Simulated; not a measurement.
# Ga2O6La2, PBE: a self-consistent calculation at fixed positions

Program: an electronic-structure code (development build), plane waves with its own PAW datasets. The cell is strained, with displaced atoms. It was generated, and needn't be a real material.

## Input

Lengths are in Å, energies in eV and positions fractional. Keys for the starting density, mixing and convergence are left out.

```yaml
crystal:
  lattice:
    - [2.673961, 1.698816, 4.476363]
    - [-2.811476, 1.679964, 4.568217]
    - [-0.085084, -3.419286, 4.536769]
  atoms:
    - { symbol: Ga, position: [0.96788, 0.01318, 0.977692] }
    - { symbol: Ga, position: [0.483251, 0.562538, 0.477196] }
    - { symbol: O, position: [0.823036, 0.668594, 0.257466] }
    - { symbol: O, position: [0.258363, 0.812448, 0.698181] }
    - { symbol: O, position: [0.714432, 0.218428, 0.817143] }
    - { symbol: O, position: [0.207272, 0.308764, 0.714153] }
    - { symbol: O, position: [0.774654, 0.184064, 0.26306] }
    - { symbol: O, position: [0.368693, 0.726606, 0.186816] }
    - { symbol: La, position: [0.240238, 0.288438, 0.233187] }
    - { symbol: La, position: [0.75029, 0.746742, 0.760973] }
kpoints:
  mp_grid: { grid: [4, 4, 4], shift: [0.5, 0.5, 0.5] }
magnetization:
  spin_polarized: false
scf:
  occupations: { method: fermi_dirac }
  lower_state_search: "off"
hamiltonian:
  pseudopotentials: { kind: paw }
  xc: pbe
basis:
  ecutwfc: 420
```

## Result

- Free energy: -23479.5567 eV per cell, -2347.9557 eV per atom (its zero depends on the PAW datasets)
- Energy extrapolated to zero smearing: -23479.5567 eV per cell
- Valence electrons: 84
- k-points at the start of the run: 32
- Spin: not polarised

Electrons near each atom are the smooth valence density's integral over a sphere (radii in Å: Ga 1.40, O 0.95, La 1.40). The spheres may overlap, only waves up to 11 Å⁻¹ are summed, and the values aren't ionic charges.

| Atom | Electrons |
|---|---|
| Ga 1 | 13.64 |
| Ga 2 | 13.28 |
| O 3 | 5.76 |
| O 4 | 5.73 |
| O 5 | 5.85 |
| O 6 | 5.64 |
| O 7 | 5.65 |
| O 8 | 5.80 |
| La 9 | 8.20 |
| La 10 | 8.15 |

Long-wave Fourier components of the smooth valence density, as the integral over the cell of the density times exp(-iG·r), in electrons:

| h k l | d, Å | Re | Im |
|---|---|---|---|
| 0 0 1 | 4.790 | 1.92 | -0.51 |
| 0 1 0 | 4.579 | -1.04 | 3.03 |
| 1 1 1 | 4.525 | 1.08 | 4.31 |
| 1 0 0 | 4.517 | -0.22 | 1.91 |
| 1 1 0 | 4.071 | 16.5 | -2.15 |
| 0 1 1 | 4.004 | 17.5 | 0.91 |
| 1 0 1 | 3.881 | 17.0 | 8.24 |
| 1 0 -1 | 2.901 | 13.5 | 2.53 |
| 0 1 -1 | 2.885 | 15.3 | -9.55 |
| 1 1 2 | 2.834 | 15.5 | 4.00 |
| 1 2 1 | 2.810 | 16.2 | -4.93 |
| 1 -1 0 | 2.742 | 13.6 | 10.6 |
| 2 1 1 | 2.739 | 17.1 | 5.40 |
| 1 1 -1 | 2.508 | 3.62 | 3.53 |

This state isn't known to be the ground state.
